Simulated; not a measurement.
# Rh4Lu2Si4, a composed functional +U: a self-consistent calculation at fixed positions

Program: an electronic-structure code (development build), plane waves with its own PAW datasets. The cell matches entry 1537999 of the Crystallography Open Database, at 1.032 times its volume per atom.

## Input

Lengths are in Å, energies in eV and positions fractional. Keys for the starting density, mixing and convergence are left out.

```yaml
crystal:
  lattice:
    - [0.0, 4.04205362, 0.0]
    - [2.02102681, -2.02102681, 4.98688365]
    - [-4.04205362, 0.0, 9.9737673]
  atoms:
    - { symbol: Rh, position: [0.125, 0.25, 0.625], spin: 1.0 }
    - { symbol: Rh, position: [0.625, 0.25, 0.125], spin: 1.0 }
    - { symbol: Rh, position: [0.375, 0.75, 0.875], spin: 1.0 }
    - { symbol: Rh, position: [0.875, 0.75, 0.375], spin: 1.0 }
    - { symbol: Lu, position: [0.0, 0.0, 0.0], spin: 0.0 }
    - { symbol: Lu, position: [0.5, 0.0, 0.5], spin: 0.0 }
    - { symbol: Si, position: [0.181, 0.362, 0.181], spin: 0.0 }
    - { symbol: Si, position: [0.681, 0.362, 0.681], spin: 0.0 }
    - { symbol: Si, position: [0.319, 0.638, 0.319], spin: 0.0 }
    - { symbol: Si, position: [0.819, 0.638, 0.819], spin: 0.0 }
kpoints:
  mp_grid: { grid: [5, 5, 3], shift: [0.0, 0.5, 0.5] }
magnetization:
  spin_polarized: true
scf:
  occupations: { method: methfessel_paxton, width: 0.0196 }
  lower_state_search: "off"
hamiltonian:
  pseudopotentials: { kind: paw }
  xc:
    exchange: { pbe: { weight: 1.0, kappa: 0.819, mu: 0.204 } }
    correlation: { lda: 1.0 }
  hubbard: { projectors: atomic, sites: [{ species: Rh, l: d, u_eff: 3.1 }] }
basis:
  ecutwfc: 420
```

## Result

- Free energy: -57950.6525 eV per cell, -5795.0653 eV per atom (its zero depends on the PAW datasets)
- Energy extrapolated to zero smearing: -57950.6525 eV per cell
- Valence electrons: 134
- k-points at the start of the run: 24
- Spin: collinear, with every site's spin moment under 0.01 μB

Electrons near each atom are the smooth valence density's integral over a sphere (radii in Å: Rh 1.40, Lu 1.40, Si 1.40). The spheres may overlap, only waves up to 11 Å⁻¹ are summed, and the values aren't ionic charges.

| Atom | Electrons |
|---|---|
| Rh 1 | 16.86 |
| Rh 2 | 16.86 |
| Rh 3 | 16.86 |
| Rh 4 | 16.86 |
| Lu 5 | 22.77 |
| Lu 6 | 22.77 |
| Si 7 | 4.03 |
| Si 8 | 4.03 |
| Si 9 | 4.03 |
| Si 10 | 4.03 |

Long-wave Fourier components of the smooth valence density, as its integral over the cell times exp(-iG·r), in electrons:

| h k l | d, Å | Re | Im |
|---|---|---|---|
| 0 1 2 | 4.987 | -16.2 | 0.00 |
| 0 0 2 | 3.746 | 33.7 | 0.00 |
| 0 1 0 | 3.746 | 33.7 | 0.00 |
| 1 0 1 | 3.746 | 33.7 | 0.00 |
| 1 -1 -1 | 3.746 | 33.7 | 0.00 |
| 1 0 -1 | 2.858 | -4.53 | 0.00 |
| 1 -1 1 | 2.858 | -4.53 | 0.00 |
| 0 1 4 | 2.568 | 33.2 | 0.00 |
| 0 2 2 | 2.568 | 33.2 | 0.00 |
| 1 1 3 | 2.568 | 33.2 | 0.00 |
| 1 -2 -3 | 2.568 | 33.2 | 0.00 |
| 0 2 4 | 2.493 | 64.0 | 0.00 |
| 1 0 3 | 2.480 | 65.7 | 0.00 |
| 1 1 1 | 2.480 | 65.7 | 0.00 |

This state isn't known to be the ground state.
